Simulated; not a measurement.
# Ag2Hg2Sb2S6, a composed functional: a self-consistent calculation at fixed positions

Program: an electronic-structure code (development build), plane waves with its own PAW datasets. The cell is a known structure type with other elements put in, then strained and with its atoms displaced. It was generated, and needn't be a real material.

## Input

Lengths are in Å, energies in eV and positions fractional. Keys for the starting density, mixing and convergence are left out.

```yaml
crystal:
  lattice:
    - [-7.979303, 0.015588, 0.071413]
    - [-1.473687, -5.873716, 3.091282]
    - [-1.496439, 5.912979, 3.154286]
  atoms:
    - { symbol: Ag, position: [0.713144, 0.998494, 0.040952] }
    - { symbol: Ag, position: [0.216752, 0.008122, 0.008192] }
    - { symbol: Hg, position: [0.215625, 0.728065, 0.291452] }
    - { symbol: Hg, position: [0.698512, 0.325346, 0.702604] }
    - { symbol: Sb, position: [0.715443, 0.721614, 0.362549] }
    - { symbol: Sb, position: [0.19631, 0.362643, 0.702947] }
    - { symbol: S, position: [0.570133, 0.406447, 0.356163] }
    - { symbol: S, position: [0.09233, 0.415481, 0.413907] }
    - { symbol: S, position: [0.996977, 0.227765, 0.795009] }
    - { symbol: S, position: [0.513897, 0.700484, 0.159291] }
    - { symbol: S, position: [0.548269, 0.033391, 0.765484] }
    - { symbol: S, position: [0.048584, 0.761939, 0.009957] }
kpoints:
  mp_grid: { grid: [3, 4, 3], shift: [0.5, 0.0, 0.5] }
magnetization:
  spin_polarized: false
scf:
  occupations: { method: methfessel_paxton, width: 0.0939 }
  lower_state_search: "off"
hamiltonian:
  pseudopotentials: { kind: paw }
  xc: { exchange: rpw86, correlation: pbe }
basis:
  ecutwfc: 420
```

## Result

- Free energy: -61628.3442 eV per cell, -5135.6953 eV per atom (its zero depends on the PAW datasets)
- Energy extrapolated to zero smearing: -61628.3442 eV per cell
- Valence electrons: 144
- k-points at the start of the run: 19
- Spin: not polarised

Electrons near each atom are the smooth valence density's integral over a sphere (radii in Å: Ag 1.40, Hg 1.40, Sb 1.40, S 1.32). The spheres may overlap, only waves up to 11 Å⁻¹ are summed, and the values aren't ionic charges.

| Atom | Electrons |
|---|---|
| Ag 1 | 18.03 |
| Ag 2 | 18.00 |
| Hg 3 | 18.57 |
| Hg 4 | 18.46 |
| Sb 5 | 13.16 |
| Sb 6 | 13.49 |
| S 7 | 5.25 |
| S 8 | 5.26 |
| S 9 | 5.53 |
| S 10 | 5.54 |
| S 11 | 5.38 |
| S 12 | 5.53 |

Long-wave Fourier components of the smooth valence density, as its integral over the cell times exp(-iG·r), in electrons:

| h k l | d, Å | Re | Im |
|---|---|---|---|
| 1 0 0 | 7.175 | -1.07 | -0.27 |
| 0 1 -1 | 5.893 | -10.1 | 8.44 |
| 1 0 1 | 5.538 | -5.91 | -2.50 |
| 0 0 1 | 5.524 | 13.5 | -3.98 |
| 1 1 0 | 5.494 | 8.01 | 1.16 |
| 0 1 0 | 5.476 | 8.93 | 2.16 |
| 1 1 -1 | 4.557 | 0.54 | 6.03 |
| 1 -1 1 | 4.551 | 0.27 | -5.13 |
| 2 0 1 | 3.745 | -6.08 | 4.38 |
| 2 1 0 | 3.733 | -16.1 | -4.52 |
| 1 0 -1 | 3.733 | 10.1 | -6.53 |
| 1 -1 0 | 3.716 | -10.9 | 1.62 |
| 2 0 0 | 3.588 | -50.8 | -46.9 |
| 1 1 1 | 3.458 | 4.93 | -4.21 |

This state isn't known to be the ground state.
